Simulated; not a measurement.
# BiO8Se2Ag, r2SCAN: a self-consistent calculation at fixed positions

Program: an electronic-structure code (development build), plane waves with its own PAW datasets. The cell is a known structure type with other elements put in, then strained and with its atoms displaced. It was generated, and needn't be a real material.

## Input

Lengths are in Å, energies in eV and positions fractional. Keys for the starting density, mixing and convergence are left out.

```yaml
crystal:
  lattice:
    - [-0.319277, 5.375068, 0.152489]
    - [5.536766, -0.319277, -0.124942]
    - [2.754438, 2.350079, -6.481243]
  atoms:
    - { symbol: Bi, position: [0.507531, 0.504475, 0.994175] }
    - { symbol: O, position: [0.207723, 0.317535, 0.849351] }
    - { symbol: O, position: [0.665208, 0.044555, 0.153223] }
    - { symbol: O, position: [0.947632, 0.820558, 0.848973] }
    - { symbol: O, position: [0.171376, 0.79226, 0.146251] }
    - { symbol: Se, position: [0.007378, 0.997039, 0.007178] }
    - { symbol: O, position: [0.782137, 0.398301, 0.663913] }
    - { symbol: O, position: [0.594231, 0.456949, 0.33824] }
    - { symbol: O, position: [0.54152, 0.938261, 0.653966] }
    - { symbol: O, position: [0.06389, 0.20487, 0.341207] }
    - { symbol: Ag, position: [0.24672, 0.752744, 0.490788] }
    - { symbol: Se, position: [0.748119, 0.252752, 0.499342] }
kpoints:
  mp_grid: { grid: [4, 4, 3], shift: [0.0, 0.5, 0.5] }
magnetization:
  spin_polarized: false
scf:
  occupations: { method: fermi_dirac }
  lower_state_search: "off"
hamiltonian:
  pseudopotentials: { kind: paw }
  xc: r2scan
basis:
  ecutwfc: 500
```

## Result

- Free energy: -35504.6824 eV per cell, -2958.7235 eV per atom (its zero depends on the PAW datasets)
- Energy extrapolated to zero smearing: -35504.6820 eV per cell
- Valence electrons: 114
- k-points at the start of the run: 24
- Spin: not polarised

Electrons near each atom are the smooth valence density's integral over a sphere (radii in Å: Bi 1.40, O 0.95, Se 1.40, Ag 1.40). The spheres may overlap, only waves up to 11 Å⁻¹ are summed, and the values aren't ionic charges.

| Atom | Electrons |
|---|---|
| Bi 1 | 12.24 |
| O 2 | 5.65 |
| O 3 | 5.45 |
| O 4 | 5.56 |
| O 5 | 5.63 |
| Se 6 | 16.19 |
| O 7 | 5.64 |
| O 8 | 5.61 |
| O 9 | 5.66 |
| O 10 | 5.50 |
| Ag 11 | 17.67 |
| Se 12 | 16.49 |

Long-wave Fourier components of the smooth valence density, as its integral over the cell times exp(-iG·r), in electrons:

| h k l | d, Å | Re | Im |
|---|---|---|---|
| 0 0 1 | 6.483 | -3.74 | -1.26 |
| 0 1 1 | 5.142 | 6.56 | 1.39 |
| 1 0 0 | 5.032 | 5.02 | 1.16 |
| 0 1 0 | 4.995 | 5.88 | -0.78 |
| 1 0 1 | 4.852 | 4.89 | -2.72 |
| 1 -1 0 | 4.075 | -6.30 | -2.55 |
| 1 1 1 | 3.631 | -6.76 | -1.23 |
| 1 -1 -1 | 3.563 | 45.8 | -1.06 |
| 0 1 2 | 3.468 | 8.61 | -5.44 |
| 1 0 -1 | 3.449 | 10.2 | -3.83 |
| 1 -1 1 | 3.347 | 45.6 | 0.07 |
| 0 1 -1 | 3.335 | 7.67 | 5.82 |
| 1 0 2 | 3.278 | 10.8 | 2.81 |
| 0 0 2 | 3.242 | 29.9 | 1.17 |

This state isn't known to be the ground state.
